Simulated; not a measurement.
# Ge2Cl6Rb2, a composed functional: a self-consistent calculation at fixed positions

Program: an electronic-structure code (development build), plane waves with its own PAW datasets. The cell is disordered. It was generated, and needn't be a real material.

## Input

Lengths are in Å, energies in eV and positions fractional. Keys for the starting density, mixing and convergence are left out.

```yaml
crystal:
  lattice:
    - [6.396502, 1.000176, -0.217549]
    - [-0.846055, 7.136481, 1.030045]
    - [-0.379695, 0.419343, 6.751777]
  atoms:
    - { symbol: Ge, position: [0.841899, 0.172948, 0.547367] }
    - { symbol: Ge, position: [0.342119, 0.351298, 0.56726] }
    - { symbol: Cl, position: [0.031455, 0.024361, 0.938963] }
    - { symbol: Cl, position: [0.477126, 0.975473, 0.592626] }
    - { symbol: Cl, position: [0.847404, 0.343794, 0.136441] }
    - { symbol: Cl, position: [0.481114, 0.92582, 0.191177] }
    - { symbol: Cl, position: [0.625403, 0.167633, 0.887392] }
    - { symbol: Cl, position: [0.144127, 0.071261, 0.314298] }
    - { symbol: Rb, position: [0.33277, 0.522121, 0.028819] }
    - { symbol: Rb, position: [0.880431, 0.672897, 0.518288] }
kpoints:
  mp_grid: { grid: [3, 3, 3], shift: [0.5, 0.0, 0.0] }
magnetization:
  spin_polarized: false
scf:
  occupations: { method: fermi_dirac }
  lower_state_search: "off"
hamiltonian:
  pseudopotentials: { kind: paw }
  xc:
    exchange: { pbe: { weight: 1.0, kappa: 0.879, mu: 0.2641 } }
    correlation: pbe
total_charge: -2
basis:
  ecutwfc: 420
```

## Result

- Free energy: -21754.2062 eV per cell, -2175.4206 eV per atom (its zero depends on the PAW datasets)
- Energy extrapolated to zero smearing: -21754.1565 eV per cell
- Valence electrons: 90
- k-points at the start of the run: 14
- Spin: not polarised

Electrons near each atom are the smooth valence density's integral over a sphere (radii in Å: Ge 1.40, Cl 1.28, Rb 1.40). The spheres may overlap, only waves up to 11 Å⁻¹ are summed, and the values aren't ionic charges.

| Atom | Electrons |
|---|---|
| Ge 1 | 12.42 |
| Ge 2 | 12.50 |
| Cl 3 | 6.21 |
| Cl 4 | 6.23 |
| Cl 5 | 6.25 |
| Cl 6 | 6.26 |
| Cl 7 | 6.22 |
| Cl 8 | 6.25 |
| Rb 9 | 7.48 |
| Rb 10 | 7.48 |

Long-wave Fourier components of the smooth valence density, as its integral over the cell times exp(-iG·r), in electrons:

| h k l | d, Å | Re | Im |
|---|---|---|---|
| 0 1 0 | 7.091 | 10.8 | -24.7 |
| 0 0 1 | 6.601 | -14.5 | 1.93 |
| 1 0 0 | 6.449 | -1.60 | 0.38 |
| 0 1 1 | 5.441 | 4.63 | 7.24 |
| 1 1 0 | 4.894 | 5.43 | 5.07 |
| 1 0 -1 | 4.830 | 0.47 | 0.31 |
| 1 -1 0 | 4.657 | -0.84 | 8.65 |
| 1 0 1 | 4.423 | -5.21 | -6.11 |
| 0 1 -1 | 4.389 | -7.48 | 8.22 |
| 1 -1 -1 | 4.231 | -5.08 | -1.78 |
| 1 1 1 | 4.090 | -5.42 | -2.99 |
| 1 1 -1 | 3.789 | 23.9 | -6.68 |
| 0 2 0 | 3.546 | 2.81 | -2.89 |
| 1 -1 1 | 3.487 | -6.55 | 2.81 |

This state isn't known to be the ground state.
